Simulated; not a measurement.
# ReErO6Ba2, PBE: a self-consistent calculation at fixed positions

Program: an electronic-structure code (development build), plane waves with its own PAW datasets. The cell is a known structure type with other elements put in, then strained and with its atoms displaced. It was generated, and needn't be a real material.

## Input

Lengths are in Å, energies in eV and positions fractional. Keys for the starting density, mixing and convergence are left out.

```yaml
crystal:
  lattice:
    - [-0.049152, 4.231546, 4.132813]
    - [4.166751, -0.031648, 4.115309]
    - [4.096899, 4.14419, 0.038204]
  atoms:
    - { symbol: Re, position: [0.020043, 0.015221, 0.997926] }
    - { symbol: Er, position: [0.517217, 0.522403, 0.466388] }
    - { symbol: O, position: [0.720822, 0.211525, 0.274774] }
    - { symbol: O, position: [0.221074, 0.788185, 0.22949] }
    - { symbol: O, position: [0.240286, 0.77803, 0.687278] }
    - { symbol: O, position: [0.731344, 0.242677, 0.748329] }
    - { symbol: O, position: [0.245548, 0.232249, 0.778819] }
    - { symbol: O, position: [0.728976, 0.791496, 0.252859] }
    - { symbol: Ba, position: [0.26713, 0.266196, 0.192085] }
    - { symbol: Ba, position: [0.734295, 0.783486, 0.753351] }
kpoints:
  mp_grid: { grid: [4, 4, 4], shift: [0.5, 0.0, 0.5] }
magnetization:
  spin_polarized: false
scf:
  occupations: { method: fermi_dirac }
  lower_state_search: "off"
hamiltonian:
  pseudopotentials: { kind: paw }
  xc: pbe
basis:
  ecutwfc: 420
```

## Result

- Free energy: -38265.6835 eV per cell, -3826.5683 eV per atom (its zero depends on the PAW datasets)
- Energy extrapolated to zero smearing: -38265.4026 eV per cell
- Valence electrons: 93
- k-points at the start of the run: 32
- Spin: not polarised

Electrons near each atom are the smooth valence density's integral over a sphere (radii in Å: Re 1.40, Er 1.40, O 0.95, Ba 1.40). The spheres may overlap, only waves up to 11 Å⁻¹ are summed, and the values aren't ionic charges.

| Atom | Electrons |
|---|---|
| Re 1 | 14.27 |
| Er 2 | 20.78 |
| O 3 | 5.70 |
| O 4 | 5.78 |
| O 5 | 5.66 |
| O 6 | 5.67 |
| O 7 | 5.79 |
| O 8 | 5.73 |
| Ba 9 | 7.43 |
| Ba 10 | 7.42 |

Long-wave Fourier components of the smooth valence density, as the integral over the cell of the density times exp(-iG·r), in electrons:

| h k l | d, Å | Re | Im |
|---|---|---|---|
| 1 0 0 | 4.855 | -9.04 | 0.60 |
| 0 1 0 | 4.828 | -0.18 | 1.15 |
| 1 1 1 | 4.781 | -8.95 | -1.58 |
| 0 0 1 | 4.722 | -5.55 | -3.58 |
| 1 0 1 | 4.202 | 27.1 | -1.25 |
| 0 1 1 | 4.155 | 27.4 | -3.50 |
| 1 1 0 | 4.105 | 26.1 | -2.72 |
| 1 -1 0 | 2.998 | 20.4 | -0.38 |
| 2 1 1 | 2.956 | 19.1 | -3.48 |
| 1 2 1 | 2.928 | 19.8 | -6.77 |
| 0 1 -1 | 2.917 | 18.0 | -7.29 |
| 1 1 2 | 2.913 | 19.9 | -4.62 |
| 1 0 -1 | 2.912 | 19.2 | -7.57 |
| 2 0 1 | 2.554 | -7.67 | -1.61 |

This state isn't known to be the ground state. Spin polarisation was switched off, and a magnetic state may lie much lower.
